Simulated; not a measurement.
# S2La, PBE: a self-consistent calculation at fixed positions

Program: an electronic-structure code (development build), plane waves with its own PAW datasets. The cell is a crystal's, with a point defect. It was generated, and needn't be a real material.

## Input

Lengths are in Å, energies in eV and positions fractional. Keys for the starting density, mixing and convergence are left out.

```yaml
crystal:
  lattice:
    - [4.173071, 0.024961, 0.027552]
    - [-2.064919, 3.554058, -0.000127]
    - [-2.032111, 1.203376, 7.211444]
  atoms:
    - { symbol: S, position: [0.212011, 0.747031, 0.700668] }
    - { symbol: S, position: [0.768267, 0.213503, 0.267984] }
    - { symbol: La, position: [0.482139, 0.46777, 0.507436] }
kpoints:
  mp_grid: { grid: [5, 5, 3], shift: [0.5, 0.0, 0.0] }
magnetization:
  spin_polarized: false
scf:
  occupations: { method: fermi_dirac, width: 0.1125 }
  lower_state_search: "off"
hamiltonian:
  pseudopotentials: { kind: paw }
  xc: pbe
basis:
  ecutwfc: 420
```

## Result

- Free energy: -8057.9740 eV per cell, -2685.9913 eV per atom (its zero depends on the PAW datasets)
- Energy extrapolated to zero smearing: -8057.8666 eV per cell
- Valence electrons: 23
- k-points at the start of the run: 38
- Spin: not polarised

Electrons near each atom are the smooth valence density's integral over a sphere (radii in Å: S 1.32, La 1.40). The spheres may overlap, only waves up to 11 Å⁻¹ are summed, and the values aren't ionic charges.

| Atom | Electrons |
|---|---|
| S 1 | 5.31 |
| S 2 | 5.13 |
| La 3 | 8.23 |

Long-wave Fourier components of the smooth valence density, as its integral over the cell times exp(-iG·r), in electrons:

| h k l | d, Å | Re | Im |
|---|---|---|---|
| 0 0 1 | 7.220 | -11.0 | 0.20 |
| 0 0 2 | 3.610 | -0.74 | -1.73 |
| 1 0 0 | 3.580 | -3.88 | -0.57 |
| 1 -1 -1 | 3.531 | -5.49 | 0.35 |
| 0 1 0 | 3.515 | -4.18 | -0.86 |
| 1 0 -1 | 3.418 | -1.60 | 1.02 |
| 1 -1 0 | 3.409 | -1.28 | -0.07 |
| 0 1 1 | 3.395 | -1.40 | -0.65 |
| 1 0 1 | 3.031 | 8.95 | 1.07 |
| 1 -1 -2 | 2.978 | 8.97 | -1.32 |
| 0 1 -1 | 2.968 | 8.73 | 1.08 |
| 1 -1 1 | 2.771 | -1.18 | 0.54 |
| 0 1 2 | 2.763 | -1.99 | 0.08 |
| 1 0 -2 | 2.758 | -2.15 | -0.86 |

This state isn't known to be the ground state.
